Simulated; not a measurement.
# Mn3Ru3Te3, r2SCAN: a self-consistent calculation at fixed positions

Program: an electronic-structure code (development build), plane waves with its own PAW datasets. The cell is a known structure type with other elements put in, at an estimated volume. It was generated, and needn't be a real material.

## Input

Lengths are in Å, energies in eV and positions fractional. Keys for the starting density, mixing and convergence are left out.

```yaml
crystal:
  lattice:
    - [6.954362, 0.0, 0.0]
    - [-3.477181, 6.022656, 0.0]
    - [0.0, 0.0, 3.857427]
  atoms:
    - { symbol: Mn, position: [0.594, 0.0, 0.5] }
    - { symbol: Mn, position: [0.406, 0.406, 0.5] }
    - { symbol: Mn, position: [0.0, 0.594, 0.5] }
    - { symbol: Ru, position: [0.257, 0.0, 0.0] }
    - { symbol: Ru, position: [0.743, 0.743, 0.0] }
    - { symbol: Ru, position: [0.0, 0.257, 0.0] }
    - { symbol: Te, position: [0.0, 0.0, 0.5] }
    - { symbol: Te, position: [0.3333, 0.6667, 0.0] }
    - { symbol: Te, position: [0.6667, 0.3333, 0.0] }
kpoints:
  mp_grid: { grid: [3, 3, 5], shift: [0.0, 0.0, 0.0] }
magnetization:
  spin_polarized: false
scf:
  occupations: { method: fermi_dirac, width: 0.0817 }
  lower_state_search: "off"
hamiltonian:
  pseudopotentials: { kind: paw }
  xc: r2scan
basis:
  ecutwfc: 500
```

## Result

- Free energy: -50360.7383 eV per cell, -5595.6376 eV per atom (its zero depends on the PAW datasets)
- Energy extrapolated to zero smearing: -50360.5612 eV per cell
- Valence electrons: 141
- k-points at the start of the run: 12
- Spin: not polarised

Electrons near each atom are the smooth valence density's integral over a sphere (radii in Å: Mn 1.40, Ru 1.40, Te 1.40). The spheres may overlap, only waves up to 11 Å⁻¹ are summed, and the values aren't ionic charges.

| Atom | Electrons |
|---|---|
| Mn 1 | 14.16 |
| Mn 2 | 14.16 |
| Mn 3 | 14.16 |
| Ru 4 | 15.20 |
| Ru 5 | 15.20 |
| Ru 6 | 15.20 |
| Te 7 | 14.42 |
| Te 8 | 14.28 |
| Te 9 | 14.28 |

Long-wave Fourier components of the smooth valence density, as its integral over the cell times exp(-iG·r), in electrons:

| h k l | d, Å | Re | Im |
|---|---|---|---|
| 0 1 0 | 6.023 | 3.83 | 0.00 |
| 1 0 0 | 6.023 | 3.83 | 0.00 |
| 1 -1 0 | 6.023 | 3.81 | 0.00 |
| 0 0 1 | 3.857 | 10.8 | 0.00 |
| 1 1 0 | 3.477 | 5.03 | 0.21 |
| 1 -2 0 | 3.477 | 5.03 | 0.21 |
| 2 -1 0 | 3.477 | 5.03 | -0.21 |
| 0 1 1 | 3.248 | -3.30 | 0.00 |
| 0 1 -1 | 3.248 | -3.30 | 0.00 |
| 1 0 1 | 3.248 | -3.30 | 0.00 |
| 1 0 -1 | 3.248 | -3.30 | 0.00 |
| 1 -1 1 | 3.248 | -3.31 | 0.00 |
| 1 -1 -1 | 3.248 | -3.31 | 0.00 |
| 0 2 0 | 3.011 | 8.60 | 0.00 |

This state isn't known to be the ground state.
